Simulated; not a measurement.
# Cd6Lu2, PBE: a self-consistent calculation at fixed positions

Program: an electronic-structure code (development build), plane waves with its own PAW datasets. The cell is disordered. It was generated, and needn't be a real material.

## Input

Lengths are in Å, energies in eV and positions fractional. Keys for the starting density, mixing and convergence are left out.

```yaml
crystal:
  lattice:
    - [5.584771, 0.306119, -0.853515]
    - [-0.031018, 6.18758, -0.768243]
    - [-0.00766, -0.159942, 5.391709]
  atoms:
    - { symbol: Cd, position: [0.524202, 0.537082, 0.510898] }
    - { symbol: Cd, position: [0.698526, 0.927637, 0.773813] }
    - { symbol: Cd, position: [0.099823, 0.772791, 0.551398] }
    - { symbol: Cd, position: [0.452758, 0.301416, 0.033763] }
    - { symbol: Lu, position: [0.351059, 0.797474, 0.087853] }
    - { symbol: Lu, position: [0.924697, 0.361338, 0.867914] }
    - { symbol: Cd, position: [0.853313, 0.129226, 0.301883] }
    - { symbol: Cd, position: [0.321283, 0.152294, 0.52858] }
kpoints:
  mp_grid: { grid: [3, 3, 4], shift: [0.0, 0.5, 0.5] }
magnetization:
  spin_polarized: false
scf:
  occupations: { method: gaussian, width: 0.0506 }
  lower_state_search: "off"
hamiltonian:
  pseudopotentials: { kind: paw }
  xc: pbe
basis:
  ecutwfc: 420
```

## Result

- Free energy: -78990.7013 eV per cell, -9873.8377 eV per atom (its zero depends on the PAW datasets)
- Energy extrapolated to zero smearing: -78990.6987 eV per cell
- Valence electrons: 170
- k-points at the start of the run: 18
- Spin: not polarised

Electrons near each atom are the smooth valence density's integral over a sphere (radii in Å: Cd 1.40, Lu 1.40). The spheres may overlap, only waves up to 11 Å⁻¹ are summed, and the values aren't ionic charges.

| Atom | Electrons |
|---|---|
| Cd 1 | 18.91 |
| Cd 2 | 18.91 |
| Cd 3 | 18.87 |
| Cd 4 | 18.98 |
| Lu 5 | 22.81 |
| Lu 6 | 22.80 |
| Cd 7 | 18.87 |
| Cd 8 | 18.95 |

Long-wave Fourier components of the smooth valence density, as its integral over the cell times exp(-iG·r), in electrons:

| h k l | d, Å | Re | Im |
|---|---|---|---|
| 0 1 0 | 6.156 | 10.4 | -10.7 |
| 1 0 0 | 5.585 | -16.0 | -5.64 |
| 0 0 1 | 5.274 | -3.87 | 11.5 |
| 0 1 -1 | 4.325 | -2.92 | -3.66 |
| 1 1 0 | 4.232 | 22.9 | -3.51 |
| 1 0 -1 | 4.148 | 7.06 | -3.41 |
| 1 -1 0 | 4.047 | -12.0 | 6.08 |
| 0 1 1 | 3.747 | -8.11 | -15.7 |
| 1 1 -1 | 3.701 | -5.68 | 20.6 |
| 1 0 1 | 3.583 | -19.1 | 15.8 |
| 1 -1 -1 | 3.227 | -31.8 | 19.8 |
| 1 -1 1 | 3.194 | -29.7 | 17.9 |
| 0 2 0 | 3.078 | -26.1 | 17.0 |
| 1 1 1 | 3.008 | -9.99 | -39.6 |

This state isn't known to be the ground state.
